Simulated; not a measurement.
# Se2Bi2Hf2, r2SCANh: a self-consistent calculation at fixed positions

Program: an electronic-structure code (development build), plane waves with its own PAW datasets. The cell is a known structure type with other elements put in, at an estimated volume. It was generated, and needn't be a real material.

## Input

Lengths are in Å, energies in eV and positions fractional. Keys for the starting density, mixing and convergence are left out.

```yaml
crystal:
  lattice:
    - [3.916041, 0.0, 0.0]
    - [0.0, 3.916041, 0.0]
    - [0.0, 0.0, 8.702312]
  atoms:
    - { symbol: Se, position: [0.0, 0.5, 0.618] }
    - { symbol: Se, position: [0.5, 0.0, 0.382] }
    - { symbol: Bi, position: [0.0, 0.0, 0.0] }
    - { symbol: Bi, position: [0.5, 0.5, 0.0] }
    - { symbol: Hf, position: [0.0, 0.5, 0.267] }
    - { symbol: Hf, position: [0.5, 0.0, 0.733] }
kpoints:
  mp_grid: { grid: [3, 3, 1], shift: [0, 0, 0] }
magnetization:
  spin_polarized: false
scf:
  occupations: { method: fermi_dirac, width: 0.0889 }
hamiltonian:
  pseudopotentials: { kind: paw }
  xc: r2scanh
basis:
  ecutwfc: 500
```

## Result

The hybrid ran on the mesh above. Its free energy and density were then corrected to a 5×5×2 mesh, by adding the change that an r2SCAN run showed between the two meshes.

- Free energy: -67239.4344 eV per cell, -11206.5724 eV per atom (its zero depends on the PAW datasets)
- Valence electrons: 114
- k-points at the start of the run: 3
- Spin: not polarised

Electrons near each atom are the smooth valence density's integral over a sphere (radii in Å: Se 1.40, Bi 1.40, Hf 1.40). The spheres may overlap, only waves up to 11 Å⁻¹ are summed, and the values aren't ionic charges.

| Atom | Electrons |
|---|---|
| Se 1 | 15.09 |
| Se 2 | 15.09 |
| Bi 3 | 13.35 |
| Bi 4 | 13.35 |
| Hf 5 | 23.78 |
| Hf 6 | 23.78 |

Long-wave Fourier components of the smooth valence density, as its integral over the cell times exp(-iG·r), in electrons:

| h k l | d, Å | Re | Im |
|---|---|---|---|
| 0 0 1 | 8.702 | -0.18 | 0.00 |
| 0 0 2 | 4.351 | -17.0 | 0.00 |
| 0 1 1 | 3.571 | 0.00 | 21.8 |
| 0 1 -1 | 3.571 | 0.00 | -21.8 |
| 1 0 1 | 3.571 | 0.00 | -21.8 |
| 1 0 -1 | 3.571 | 0.00 | 21.8 |
| 0 1 2 | 2.911 | 0.00 | 14.3 |
| 0 1 -2 | 2.911 | 0.00 | -14.3 |
| 1 0 2 | 2.911 | 0.00 | -14.3 |
| 1 0 -2 | 2.911 | 0.00 | 14.3 |
| 0 0 3 | 2.901 | 38.6 | 0.00 |
| 1 1 0 | 2.769 | -38.9 | 0.00 |
| 1 -1 0 | 2.769 | -38.9 | 0.00 |
| 1 1 1 | 2.639 | 31.7 | 0.00 |

This state isn't known to be the ground state.
